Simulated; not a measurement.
# La2In, PBE: a self-consistent calculation at fixed positions

Program: an electronic-structure code (development build), plane waves with its own PAW datasets. The cell is a crystal's, with a point defect. It was generated, and needn't be a real material.

## Input

Lengths are in Å, energies in eV and positions fractional. Keys for the starting density, mixing and convergence are left out.

```yaml
crystal:
  lattice:
    - [0.064488, 3.62164, 3.810406]
    - [4.011549, -0.106005, 3.980899]
    - [4.012034, 3.792619, -0.10649]
  atoms:
    - { symbol: La, position: [0.768317, 0.719043, 0.769566] }
    - { symbol: La, position: [0.225359, 0.243451, 0.227646] }
    - { symbol: In, position: [0.985528, 0.012034, 0.989006] }
kpoints:
  mp_grid: { grid: [4, 4, 4], shift: [0.5, 0.0, 0.0] }
magnetization:
  spin_polarized: false
scf:
  occupations: { method: fermi_dirac }
  lower_state_search: "off"
hamiltonian:
  pseudopotentials: { kind: paw }
  xc: pbe
basis:
  ecutwfc: 420
```

## Result

- Free energy: -18098.4164 eV per cell, -6032.8055 eV per atom (its zero depends on the PAW datasets)
- Energy extrapolated to zero smearing: -18098.3429 eV per cell
- Valence electrons: 35
- k-points at the start of the run: 32
- Spin: not polarised

Electrons near each atom are the smooth valence density's integral over a sphere (radii in Å: La 1.40, In 1.40). The spheres may overlap, only waves up to 11 Å⁻¹ are summed, and the values aren't ionic charges.

| Atom | Electrons |
|---|---|
| La 1 | 8.19 |
| La 2 | 8.19 |
| In 3 | 11.60 |

Long-wave Fourier components of the smooth valence density, as its integral over the cell times exp(-iG·r), in electrons:

| h k l | d, Å | Re | Im |
|---|---|---|---|
| 0 0 1 | 4.605 | 11.9 | 0.72 |
| 0 1 0 | 4.600 | 9.08 | -0.91 |
| 1 1 1 | 4.431 | 7.44 | 0.47 |
| 1 0 0 | 4.335 | 11.5 | 0.93 |
| 0 1 1 | 3.979 | -2.14 | -1.54 |
| 1 1 0 | 3.941 | -2.05 | -1.44 |
| 1 0 1 | 3.752 | -1.50 | 1.14 |
| 1 2 1 | 2.824 | 13.9 | 1.91 |
| 0 1 -1 | 2.821 | 14.0 | -0.28 |
| 1 0 -1 | 2.776 | 14.0 | 0.24 |
| 1 1 2 | 2.754 | 13.2 | 2.04 |
| 1 -1 0 | 2.706 | 13.1 | 0.50 |
| 2 1 1 | 2.625 | 12.2 | 2.11 |
| 1 2 0 | 2.425 | 6.01 | -0.35 |

This state isn't known to be the ground state.
